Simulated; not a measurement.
# O2Te4Sb4, BLYP: a self-consistent calculation at fixed positions

Program: an electronic-structure code (development build), plane waves with its own PAW datasets. The cell is a known structure type with other elements put in, at an estimated volume. It was generated, and needn't be a real material.

## Input

Lengths are in Å, energies in eV and positions fractional. Keys for the starting density, mixing and convergence are left out.

```yaml
crystal:
  lattice:
    - [5.544831, 4.817131, 0.0]
    - [5.544831, -4.817131, 0.0]
    - [0.831951, 0.0, -5.995587]
  atoms:
    - { symbol: O, position: [0.392, 0.392, 0.697] }
    - { symbol: O, position: [0.608, 0.608, 0.303] }
    - { symbol: Te, position: [0.854, 0.496, 0.801] }
    - { symbol: Te, position: [0.504, 0.146, 0.199] }
    - { symbol: Te, position: [0.146, 0.504, 0.199] }
    - { symbol: Te, position: [0.496, 0.854, 0.801] }
    - { symbol: Sb, position: [0.2964, 0.7036, 0.5] }
    - { symbol: Sb, position: [0.7036, 0.2964, 0.5] }
    - { symbol: Sb, position: [0.2167, 0.2167, 0.9857] }
    - { symbol: Sb, position: [0.7833, 0.7833, 0.0143] }
kpoints:
  mp_grid: { grid: [3, 3, 3], shift: [0.5, 0.5, 0.0] }
magnetization:
  spin_polarized: false
scf:
  occupations: { method: fermi_dirac }
  lower_state_search: "off"
hamiltonian:
  pseudopotentials: { kind: paw }
  xc: blyp
basis:
  ecutwfc: 420
```

## Result

- Free energy: -55124.8200 eV per cell, -5512.4820 eV per atom (its zero depends on the PAW datasets)
- Energy extrapolated to zero smearing: -55124.7444 eV per cell
- Valence electrons: 136
- k-points at the start of the run: 10
- Spin: not polarised

Electrons near each atom are the smooth valence density's integral over a sphere (radii in Å: O 0.95, Te 1.40, Sb 1.40). The spheres may overlap, only waves up to 11 Å⁻¹ are summed, and the values aren't ionic charges.

| Atom | Electrons |
|---|---|
| O 1 | 5.42 |
| O 2 | 5.42 |
| Te 3 | 14.24 |
| Te 4 | 14.24 |
| Te 5 | 14.24 |
| Te 6 | 14.24 |
| Sb 7 | 12.82 |
| Sb 8 | 12.82 |
| Sb 9 | 13.13 |
| Sb 10 | 13.13 |

Long-wave Fourier components of the smooth valence density, as its integral over the cell times exp(-iG·r), in electrons:

| h k l | d, Å | Re | Im |
|---|---|---|---|
| 0 1 0 | 7.243 | -22.5 | 0.00 |
| 1 0 0 | 7.243 | -22.5 | 0.00 |
| 0 0 1 | 5.996 | 13.6 | 0.00 |
| 1 1 0 | 5.492 | -27.0 | 0.00 |
| 0 1 1 | 4.839 | 1.20 | 0.00 |
| 1 0 1 | 4.839 | 1.20 | 0.00 |
| 1 -1 0 | 4.817 | -17.1 | 0.00 |
| 0 1 -1 | 4.426 | 20.3 | 0.00 |
| 1 0 -1 | 4.426 | 20.3 | 0.00 |
| 1 1 1 | 4.359 | -24.0 | 0.00 |
| 1 1 -1 | 3.798 | -74.3 | 0.00 |
| 1 -1 1 | 3.755 | 25.7 | 0.00 |
| 1 -1 -1 | 3.755 | 25.7 | 0.00 |
| 0 2 0 | 3.622 | -17.1 | 0.00 |

This state isn't known to be the ground state.
